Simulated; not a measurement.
# Sb3CuHf2As, r2SCAN: a self-consistent calculation at fixed positions

Program: an electronic-structure code (development build), plane waves with its own PAW datasets. The cell is a crystal's, with a point defect. It was generated, and needn't be a real material.

## Input

Lengths are in Å, energies in eV and positions fractional. Keys for the starting density, mixing and convergence are left out.

```yaml
crystal:
  lattice:
    - [4.041024, -0.046593, 0.012655]
    - [-0.046593, 4.074799, 0.037905]
    - [0.027736, 0.083073, 8.842649]
  atoms:
    - { symbol: Sb, position: [0.498042, 0.501272, 0.993713] }
    - { symbol: Cu, position: [0.002873, 0.997302, 0.002497] }
    - { symbol: Hf, position: [0.0111, 0.503111, 0.728503] }
    - { symbol: Hf, position: [0.498324, 0.007461, 0.264148] }
    - { symbol: Sb, position: [0.002855, 0.48707, 0.379663] }
    - { symbol: Sb, position: [0.510064, 0.002462, 0.620745] }
    - { symbol: As, position: [0.637189, 0.128448, 0.863673] }
kpoints:
  mp_grid: { grid: [5, 5, 2], shift: [0.5, 0.0, 0.5] }
magnetization:
  spin_polarized: false
scf:
  occupations: { method: fermi_dirac, width: 0.1387 }
  lower_state_search: "off"
hamiltonian:
  pseudopotentials: { kind: paw }
  xc: r2scan
basis:
  ecutwfc: 500
```

## Result

- Free energy: -62453.6700 eV per cell, -8921.9529 eV per atom (its zero depends on the PAW datasets)
- Energy extrapolated to zero smearing: -62453.5725 eV per cell
- Valence electrons: 131
- k-points at the start of the run: 25
- Spin: not polarised

Electrons near each atom are the smooth valence density's integral over a sphere (radii in Å: Sb 1.40, Cu 1.40, Hf 1.40, As 1.40). The spheres may overlap, only waves up to 11 Å⁻¹ are summed, and the values aren't ionic charges.

| Atom | Electrons |
|---|---|
| Sb 1 | 13.74 |
| Cu 2 | 19.01 |
| Hf 3 | 24.08 |
| Hf 4 | 23.76 |
| Sb 5 | 13.21 |
| Sb 6 | 13.43 |
| As 7 | 15.74 |

Long-wave Fourier components of the smooth valence density, as its integral over the cell times exp(-iG·r), in electrons:

| h k l | d, Å | Re | Im |
|---|---|---|---|
| 0 0 1 | 8.841 | 15.8 | 10.8 |
| 0 0 2 | 4.421 | -13.5 | 10.6 |
| 0 1 0 | 4.073 | 13.5 | -9.85 |
| 1 0 0 | 4.040 | -2.14 | 7.40 |
| 0 1 1 | 3.726 | 16.0 | -23.6 |
| 1 0 1 | 3.684 | -6.24 | 23.3 |
| 0 1 -1 | 3.674 | 7.12 | 15.0 |
| 1 0 -1 | 3.666 | 5.70 | -13.1 |
| 0 1 2 | 3.024 | 12.5 | -2.55 |
| 1 0 2 | 2.992 | -0.14 | 2.27 |
| 1 0 -2 | 2.973 | 14.2 | -2.44 |
| 0 1 -2 | 2.968 | -3.63 | 6.05 |
| 0 0 3 | 2.947 | 37.3 | 6.53 |
| 1 -1 0 | 2.902 | -38.0 | 1.38 |

This state isn't known to be the ground state.
